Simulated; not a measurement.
# Er2Sr2Br2S6, a composed functional +U: a self-consistent calculation at fixed positions

Program: an electronic-structure code (development build), plane waves with its own PAW datasets. The cell is a slab in vacuum. It was generated, and needn't be a real material.

## Input

Lengths are in Å, energies in eV and positions fractional. Keys for the starting density, mixing and convergence are left out.

```yaml
crystal:
  lattice:
    - [10.508416, 0.0, 0.0]
    - [0.083925, 4.094953, 0.0]
    - [0.0, 0.0, 22.13229267]
  atoms:
    - { symbol: Er, position: [0.999496, 0.15545, 0.45692786] }
    - { symbol: Er, position: [0.507055, 0.178577, 0.4717642] }
    - { symbol: Sr, position: [0.754066, 0.160636, 0.6159458] }
    - { symbol: Sr, position: [0.252811, 0.666239, 0.61562937] }
    - { symbol: Br, position: [0.759649, 0.677992, 0.49048468] }
    - { symbol: Br, position: [0.248913, 0.664329, 0.44687014] }
    - { symbol: S, position: [0.932005, 0.684513, 0.54946895] }
    - { symbol: S, position: [0.427761, 0.663999, 0.39020037] }
    - { symbol: S, position: [0.053892, 0.679162, 0.3840542] }
    - { symbol: S, position: [0.570121, 0.638152, 0.54637119] }
    - { symbol: S, position: [0.746905, 0.200813, 0.41955818] }
    - { symbol: S, position: [0.256646, 0.156959, 0.50914955] }
kpoints:
  mp_grid: { grid: [2, 5, 1], shift: [0.5, 0.0, 0.0] }
magnetization:
  spin_polarized: false
scf:
  occupations: { method: fermi_dirac }
hamiltonian:
  pseudopotentials: { kind: paw }
  xc:
    exchange: { pbe: { weight: 1.0, kappa: 1.0, mu: 0.2599 } }
    correlation: pbe
  hubbard:
    projectors: all-electron-ortho-atomic
    sites: [{ species: Er, l: f, u_eff: 6.78 }]
efield:
  axis: 3
  dipole_correction: true
  amplitude: 0.23
basis:
  ecutwfc: 420
```

## Result

- Free energy: -42512.8495 eV per cell, -3542.7375 eV per atom (its zero depends on the PAW datasets)
- Energy extrapolated to zero smearing: -42512.6688 eV per cell
- Valence electrons: 114
- k-points at the start of the run: 5
- Spin: not polarised

Electrons near each atom are the smooth valence density's integral over a sphere (radii in Å: Er 1.40, Sr 1.40, Br 1.40, S 1.32). The spheres may overlap, only waves up to 11 Å⁻¹ are summed, and the values aren't ionic charges.

| Atom | Electrons |
|---|---|
| Er 1 | 20.12 |
| Er 2 | 20.14 |
| Sr 3 | 7.96 |
| Sr 4 | 7.94 |
| Br 5 | 6.33 |
| Br 6 | 6.23 |
| S 7 | 5.40 |
| S 8 | 5.26 |
| S 9 | 5.26 |
| S 10 | 5.43 |
| S 11 | 5.24 |
| S 12 | 5.43 |

Eigenvalues of the Hubbard occupation matrices (for one spin):

- Er 1 4f: 0.01 0.98 0.99 0.99 1.00 1.00 1.00
- Er 2 4f: 0.01 0.98 0.99 0.99 0.99 1.00 1.00

Long-wave Fourier components of the smooth valence density, as its integral over the cell times exp(-iG·r), in electrons:

| h k l | d, Å | Re | Im |
|---|---|---|---|
| 0 0 1 | 22.132 | -102 | -6.27 |
| 0 0 2 | 11.066 | 71.4 | 13.8 |
| 1 0 0 | 10.506 | 0.49 | 1.35 |
| 1 0 1 | 9.491 | -2.45 | -3.89 |
| 1 0 -1 | 9.491 | 2.86 | 0.27 |
| 1 0 2 | 7.619 | 2.10 | 6.25 |
| 1 0 -2 | 7.619 | -6.05 | -0.78 |
| 0 0 3 | 7.377 | -37.3 | -21.9 |
| 1 0 3 | 6.038 | 0.26 | -7.18 |
| 1 0 -3 | 6.038 | 7.91 | 0.85 |
| 0 0 4 | 5.533 | 12.1 | 28.7 |
| 2 0 0 | 5.253 | 16.2 | 0.51 |
| 2 0 1 | 5.111 | -18.3 | -16.3 |
| 2 0 -1 | 5.111 | -17.4 | 15.7 |

This state isn't known to be the ground state.
